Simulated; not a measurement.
# Cr4S8Cd2, r2SCAN: a self-consistent calculation at fixed positions

Program: an electronic-structure code (development build), plane waves with its own PAW datasets. The cell is strained, with displaced atoms. It was generated, and needn't be a real material.

## Input

Lengths are in Å, energies in eV and positions fractional. Keys for the starting density, mixing and convergence are left out.

```yaml
crystal:
  lattice:
    - [0.002978, 5.256177, 5.01102]
    - [5.154143, -0.05329, 5.067289]
    - [5.247388, 5.405691, -0.146535]
  atoms:
    - { symbol: Cr, position: [0.645884, 0.611229, 0.637727] }
    - { symbol: Cr, position: [0.137585, 0.628396, 0.609639] }
    - { symbol: Cr, position: [0.605622, 0.631192, 0.125935] }
    - { symbol: Cr, position: [0.610234, 0.143445, 0.638053] }
    - { symbol: S, position: [0.36981, 0.40771, 0.399325] }
    - { symbol: S, position: [0.402638, 0.879779, 0.85842] }
    - { symbol: S, position: [0.374493, 0.375891, 0.833666] }
    - { symbol: S, position: [0.87369, 0.419905, 0.846235] }
    - { symbol: S, position: [0.816654, 0.383008, 0.392237] }
    - { symbol: S, position: [0.857477, 0.840149, 0.861684] }
    - { symbol: S, position: [0.364116, 0.826118, 0.424019] }
    - { symbol: S, position: [0.840275, 0.855475, 0.426659] }
    - { symbol: Cd, position: [0.998456, 0.999344, 0.024058] }
    - { symbol: Cd, position: [0.253871, 0.230969, 0.260698] }
kpoints:
  mp_grid: { grid: [3, 3, 3], shift: [0.0, 0.5, 0.0] }
magnetization:
  spin_polarized: false
scf:
  occupations: { method: fermi_dirac }
  lower_state_search: "off"
hamiltonian:
  pseudopotentials: { kind: paw }
  xc: r2scan
basis:
  ecutwfc: 500
```

## Result

- Free energy: -37317.5461 eV per cell, -2665.5390 eV per atom (its zero depends on the PAW datasets)
- Energy extrapolated to zero smearing: -37317.1663 eV per cell
- Valence electrons: 144
- k-points at the start of the run: 14
- Spin: not polarised

Electrons near each atom are the smooth valence density's integral over a sphere (radii in Å: Cr 1.40, S 1.32, Cd 1.40). The spheres may overlap, only waves up to 11 Å⁻¹ are summed, and the values aren't ionic charges.

| Atom | Electrons |
|---|---|
| Cr 1 | 13.25 |
| Cr 2 | 13.59 |
| Cr 3 | 13.13 |
| Cr 4 | 13.37 |
| S 5 | 5.46 |
| S 6 | 5.40 |
| S 7 | 5.40 |
| S 8 | 5.40 |
| S 9 | 5.38 |
| S 10 | 5.34 |
| S 11 | 5.46 |
| S 12 | 5.41 |
| Cd 13 | 18.75 |
| Cd 14 | 18.70 |

Long-wave Fourier components of the smooth valence density, as its integral over the cell times exp(-iG·r), in electrons:

| h k l | d, Å | Re | Im |
|---|---|---|---|
| 0 0 1 | 6.177 | -5.62 | 3.06 |
| 0 1 0 | 6.032 | -2.93 | 2.70 |
| 1 0 0 | 5.949 | -4.31 | 0.73 |
| 1 1 1 | 5.949 | -4.26 | -8.17 |
| 1 0 1 | 5.354 | -2.61 | -0.64 |
| 0 1 1 | 5.198 | 4.09 | -3.86 |
| 1 1 0 | 5.109 | 0.72 | -1.16 |
| 0 1 -1 | 3.769 | 31.2 | 5.34 |
| 1 1 2 | 3.763 | 31.1 | -5.43 |
| 1 -1 0 | 3.697 | 30.3 | -4.56 |
| 1 0 -1 | 3.675 | 30.7 | 4.73 |
| 2 1 1 | 3.627 | 31.0 | 3.81 |
| 1 2 1 | 3.613 | 31.2 | 4.19 |
| 1 0 2 | 3.263 | 30.3 | 19.8 |

This state isn't known to be the ground state.
